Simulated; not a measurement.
# Ca2H2Cl2, PBE: a self-consistent calculation at fixed positions

Program: an electronic-structure code (development build), plane waves with its own PAW datasets. The cell is strained, with displaced atoms. It was generated, and needn't be a real material.

## Input

Lengths are in Å, energies in eV and positions fractional. Keys for the starting density, mixing and convergence are left out.

```yaml
crystal:
  lattice:
    - [3.838455, 0.008472, 0.012192]
    - [0.008472, 3.845099, -0.032186]
    - [0.021721, -0.057342, 6.878631]
  atoms:
    - { symbol: Ca, position: [0.012589, 0.496898, 0.149637] }
    - { symbol: Ca, position: [0.483969, 0.01875, 0.853315] }
    - { symbol: H, position: [0.006494, 0.990257, 0.986477] }
    - { symbol: H, position: [0.493396, 0.51987, 0.011097] }
    - { symbol: Cl, position: [0.965146, 0.497807, 0.698306] }
    - { symbol: Cl, position: [0.46632, 0.996955, 0.310839] }
kpoints:
  mp_grid: { grid: [5, 5, 3], shift: [0.0, 0.0, 0.5] }
magnetization:
  spin_polarized: false
scf:
  occupations: { method: fermi_dirac }
  lower_state_search: "off"
hamiltonian:
  pseudopotentials: { kind: paw }
  xc: pbe
basis:
  ecutwfc: 420
```

## Result

- Free energy: -5832.9250 eV per cell, -972.1542 eV per atom (its zero depends on the PAW datasets)
- Energy extrapolated to zero smearing: -5832.9250 eV per cell
- Valence electrons: 36
- k-points at the start of the run: 38
- Spin: not polarised

Electrons near each atom are the smooth valence density's integral over a sphere (radii in Å: Ca 1.40, H 0.66, Cl 1.28). The spheres may overlap, only waves up to 11 Å⁻¹ are summed, and the values aren't ionic charges.

| Atom | Electrons |
|---|---|
| Ca 1 | 8.52 |
| Ca 2 | 8.53 |
| H 3 | 0.72 |
| H 4 | 0.72 |
| Cl 5 | 6.25 |
| Cl 6 | 6.25 |

Long-wave Fourier components of the smooth valence density, as its integral over the cell times exp(-iG·r), in electrons:

| h k l | d, Å | Re | Im |
|---|---|---|---|
| 0 0 1 | 6.878 | 8.01 | 0.05 |
| 0 1 0 | 3.845 | -0.04 | -0.74 |
| 1 0 0 | 3.838 | 0.01 | -1.26 |
| 0 0 2 | 3.439 | -8.09 | 0.46 |
| 0 1 -1 | 3.380 | -0.77 | -2.55 |
| 1 0 1 | 3.361 | -1.45 | -2.81 |
| 1 0 -1 | 3.343 | 1.70 | 1.41 |
| 0 1 1 | 3.332 | 0.46 | 1.86 |
| 1 1 0 | 2.723 | -14.6 | -1.04 |
| 1 -1 0 | 2.710 | -14.5 | -1.74 |
| 0 1 -2 | 2.585 | -0.02 | -12.9 |
| 1 0 2 | 2.570 | 0.49 | -12.5 |
| 1 0 -2 | 2.553 | -1.22 | 12.6 |
| 0 1 2 | 2.542 | 0.79 | 13.2 |

This state isn't known to be the ground state.
